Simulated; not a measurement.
# Pb2Ga4O8Ni, r2SCAN: a self-consistent calculation at fixed positions

Program: an electronic-structure code (development build), plane waves with its own PAW datasets. The cell is a crystal's, with a point defect. It was generated, and needn't be a real material.

## Input

Lengths are in Å, energies in eV and positions fractional. Keys for the starting density, mixing and convergence are left out.

```yaml
crystal:
  lattice:
    - [2.816969, 0.17731, 4.71402]
    - [0.257381, 8.549037, 0.171941]
    - [-2.52825, 0.015618, 4.735211]
  atoms:
    - { symbol: Pb, position: [0.053045, 0.252177, 0.960121] }
    - { symbol: Pb, position: [0.986787, 0.757575, 0.015314] }
    - { symbol: Ga, position: [0.34634, 0.067495, 0.358955] }
    - { symbol: Ga, position: [0.630239, 0.943635, 0.705829] }
    - { symbol: Ga, position: [0.650922, 0.571107, 0.698758] }
    - { symbol: Ga, position: [0.327647, 0.436653, 0.386812] }
    - { symbol: O, position: [0.398114, 0.053399, 0.029358] }
    - { symbol: O, position: [0.376248, 0.48281, 0.025668] }
    - { symbol: O, position: [0.995765, 0.020882, 0.680612] }
    - { symbol: O, position: [0.03137, 0.487917, 0.637275] }
    - { symbol: O, position: [0.646037, 0.850076, 0.390936] }
    - { symbol: O, position: [0.58265, 0.526695, 0.364762] }
    - { symbol: O, position: [0.644734, 0.749763, 0.852925] }
    - { symbol: O, position: [0.40684, 0.255034, 0.475734] }
    - { symbol: Ni, position: [0.339169, 0.719648, 0.274866] }
kpoints:
  mp_grid: { grid: [4, 2, 4], shift: [0.5, 0.0, 0.0] }
magnetization:
  spin_polarized: false
scf:
  occupations: { method: gaussian, width: 0.0346 }
  lower_state_search: "off"
hamiltonian:
  pseudopotentials: { kind: paw }
  xc: r2scan
basis:
  ecutwfc: 500
```

## Result

- Free energy: -49391.1742 eV per cell, -3292.7449 eV per atom (its zero depends on the PAW datasets)
- Energy extrapolated to zero smearing: -49391.1742 eV per cell
- Valence electrons: 146
- k-points at the start of the run: 16
- Spin: not polarised

Electrons near each atom are the smooth valence density's integral over a sphere (radii in Å: Pb 1.40, Ga 1.40, O 0.95, Ni 1.38). The spheres may overlap, only waves up to 11 Å⁻¹ are summed, and the values aren't ionic charges.

| Atom | Electrons |
|---|---|
| Pb 1 | 11.80 |
| Pb 2 | 11.99 |
| Ga 3 | 13.47 |
| Ga 4 | 13.21 |
| Ga 5 | 13.05 |
| Ga 6 | 15.91 |
| O 7 | 5.92 |
| O 8 | 5.74 |
| O 9 | 5.65 |
| O 10 | 5.97 |
| O 11 | 5.73 |
| O 12 | 5.87 |
| O 13 | 5.87 |
| O 14 | 5.85 |
| Ni 15 | 17.42 |

Long-wave Fourier components of the smooth valence density, as its integral over the cell times exp(-iG·r), in electrons:

| h k l | d, Å | Re | Im |
|---|---|---|---|
| 0 1 0 | 8.532 | -5.50 | 18.7 |
| 1 0 1 | 4.722 | -13.9 | 20.5 |
| 1 0 0 | 4.696 | -26.3 | -17.5 |
| 0 0 1 | 4.598 | -8.47 | -5.74 |
| 0 2 0 | 4.266 | 7.21 | -5.32 |
| 1 1 0 | 4.245 | -14.3 | -5.12 |
| 1 1 1 | 4.203 | 8.77 | -20.0 |
| 0 1 -1 | 4.102 | 0.91 | -0.82 |
| 1 -1 1 | 4.064 | -7.78 | 10.9 |
| 0 1 1 | 3.995 | 7.86 | 8.75 |
| 1 -1 0 | 3.995 | 18.6 | 14.0 |
| 1 2 0 | 3.277 | -23.1 | 10.1 |
| 1 2 1 | 3.230 | -19.5 | 7.97 |
| 0 2 -1 | 3.178 | -19.6 | -18.5 |

This state isn't known to be the ground state.
